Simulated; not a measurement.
# Mg2V2O6, a composed functional: a self-consistent calculation at fixed positions

Program: an electronic-structure code (development build), plane waves with its own PAW datasets. The cell is disordered. It was generated, and needn't be a real material.

## Input

Lengths are in Å, energies in eV and positions fractional. Keys for the starting density, mixing and convergence are left out.

```yaml
crystal:
  lattice:
    - [5.706063, -0.35555, -0.612666]
    - [-0.860564, 5.157382, 0.13322]
    - [-0.24917, 0.196303, 5.500177]
  atoms:
    - { symbol: Mg, position: [0.595909, 0.398285, 0.051942] }
    - { symbol: Mg, position: [0.30963, 0.414506, 0.447468] }
    - { symbol: V, position: [0.051924, 0.306518, 0.897464] }
    - { symbol: V, position: [0.54409, 0.908707, 0.749128] }
    - { symbol: O, position: [0.003585, 0.632073, 0.221662] }
    - { symbol: O, position: [0.917945, 0.008715, 0.525424] }
    - { symbol: O, position: [0.059691, 0.697436, 0.582063] }
    - { symbol: O, position: [0.734234, 0.533351, 0.646178] }
    - { symbol: O, position: [0.239708, 0.942905, 0.358088] }
    - { symbol: O, position: [0.861077, 0.935995, 0.176828] }
kpoints:
  mp_grid: { grid: [3, 4, 4], shift: [0.0, 0.0, 0.5] }
magnetization:
  spin_polarized: false
scf:
  occupations: { method: fermi_dirac, width: 0.0155 }
  lower_state_search: "off"
hamiltonian:
  pseudopotentials: { kind: paw }
  xc: { exchange: r2scan, correlation: pbesol }
basis:
  ecutwfc: 500
```

## Result

- Free energy: -13092.5824 eV per cell, -1309.2582 eV per atom (its zero depends on the PAW datasets)
- Energy extrapolated to zero smearing: -13092.5794 eV per cell
- Valence electrons: 82
- k-points at the start of the run: 24
- Spin: not polarised

Electrons near each atom are the smooth valence density's integral over a sphere (radii in Å: Mg 1.40, V 1.40, O 0.95). The spheres may overlap, only waves up to 11 Å⁻¹ are summed, and the values aren't ionic charges.

| Atom | Electrons |
|---|---|
| Mg 1 | 8.70 |
| Mg 2 | 8.66 |
| V 3 | 11.40 |
| V 4 | 11.36 |
| O 5 | 5.36 |
| O 6 | 5.32 |
| O 7 | 5.28 |
| O 8 | 5.41 |
| O 9 | 5.34 |
| O 10 | 5.29 |

Long-wave Fourier components of the smooth valence density, as its integral over the cell times exp(-iG·r), in electrons:

| h k l | d, Å | Re | Im |
|---|---|---|---|
| 1 0 0 | 5.543 | 8.36 | 1.20 |
| 0 0 1 | 5.441 | -4.85 | 5.30 |
| 0 1 0 | 5.091 | -4.04 | 0.33 |
| 1 -1 0 | 4.242 | 4.19 | 2.39 |
| 1 0 -1 | 4.192 | 4.03 | 16.1 |
| 0 1 1 | 3.783 | -3.29 | -9.93 |
| 0 1 -1 | 3.655 | -5.42 | -13.1 |
| 1 0 1 | 3.633 | -7.66 | 3.05 |
| 1 -1 -1 | 3.594 | 9.63 | 10.7 |
| 1 1 0 | 3.396 | -3.87 | 3.86 |
| 1 -1 1 | 3.143 | -15.4 | -5.00 |
| 1 1 -1 | 2.968 | -14.3 | 2.75 |
| 1 1 1 | 2.801 | 11.8 | -20.1 |
| 2 0 0 | 2.772 | 10.2 | -7.10 |

This state isn't known to be the ground state.
